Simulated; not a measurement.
# Sr2Mg2F8, a composed functional: a self-consistent calculation at fixed positions

Program: an electronic-structure code (development build), plane waves with its own PAW datasets. The cell is strained, with displaced atoms. It was generated, and needn't be a real material.

## Input

Lengths are in Å, energies in eV and positions fractional. Keys for the starting density, mixing and convergence are left out.

```yaml
crystal:
  lattice:
    - [3.865587, 0.009497, -0.00351]
    - [1.915318, -7.0963, 0.034186]
    - [0.005026, 0.027973, -5.51992]
  atoms:
    - { symbol: Sr, position: [0.334655, 0.314087, 0.94682] }
    - { symbol: Sr, position: [0.686944, 0.681061, 0.469319] }
    - { symbol: Mg, position: [0.948613, 0.138772, 0.400299] }
    - { symbol: Mg, position: [0.082903, 0.827317, 0.904608] }
    - { symbol: F, position: [0.848078, 0.325417, 0.68064] }
    - { symbol: F, position: [0.148827, 0.675187, 0.195257] }
    - { symbol: F, position: [0.035837, 0.919877, 0.551252] }
    - { symbol: F, position: [0.952922, 0.05876, 0.058611] }
    - { symbol: F, position: [0.809888, 0.396677, 0.204613] }
    - { symbol: F, position: [0.19832, 0.597172, 0.727032] }
    - { symbol: F, position: [0.43428, 0.154462, 0.376034] }
    - { symbol: F, position: [0.583393, 0.814741, 0.863892] }
kpoints:
  mp_grid: { grid: [5, 3, 3], shift: [0.0, 0.0, 0.5] }
magnetization:
  spin_polarized: false
scf:
  occupations: { method: fermi_dirac, width: 0.0138 }
  lower_state_search: "off"
hamiltonian:
  pseudopotentials: { kind: paw }
  xc: { exchange: { pbe: 0.51, rpw86: 0.49 }, correlation: pbesol }
basis:
  ecutwfc: 420
```

## Result

- Free energy: -17529.0144 eV per cell, -1460.7512 eV per atom (its zero depends on the PAW datasets)
- Energy extrapolated to zero smearing: -17529.0144 eV per cell
- Valence electrons: 96
- k-points at the start of the run: 23
- Spin: not polarised

Electrons near each atom are the smooth valence density's integral over a sphere (radii in Å: Sr 1.40, Mg 1.40, F 0.96). The spheres may overlap, only waves up to 11 Å⁻¹ are summed, and the values aren't ionic charges.

| Atom | Electrons |
|---|---|
| Sr 1 | 8.08 |
| Sr 2 | 8.12 |
| Mg 3 | 10.39 |
| Mg 4 | 10.44 |
| F 5 | 6.75 |
| F 6 | 6.76 |
| F 7 | 6.81 |
| F 8 | 6.79 |
| F 9 | 6.75 |
| F 10 | 6.80 |
| F 11 | 6.77 |
| F 12 | 6.79 |

Long-wave Fourier components of the smooth valence density, as its integral over the cell times exp(-iG·r), in electrons:

| h k l | d, Å | Re | Im |
|---|---|---|---|
| 0 1 0 | 7.101 | 4.88 | 2.23 |
| 0 0 1 | 5.520 | -0.26 | 0.82 |
| 0 1 -1 | 4.379 | 9.40 | 7.05 |
| 0 1 1 | 4.337 | -13.2 | 2.21 |
| 1 0 0 | 3.735 | 21.0 | -0.03 |
| 1 1 0 | 3.725 | 16.5 | 1.31 |
| 0 2 0 | 3.550 | -15.1 | -1.47 |
| 1 0 1 | 3.099 | 4.25 | -9.77 |
| 1 1 -1 | 3.089 | 4.64 | 9.45 |
| 1 0 -1 | 3.087 | -5.18 | -6.55 |
| 1 1 1 | 3.086 | -2.56 | 7.95 |
| 1 -1 0 | 3.001 | -0.40 | -1.20 |
| 0 2 -1 | 3.000 | 14.7 | 17.9 |
| 1 2 0 | 2.987 | -0.39 | 1.24 |

This state isn't known to be the ground state.
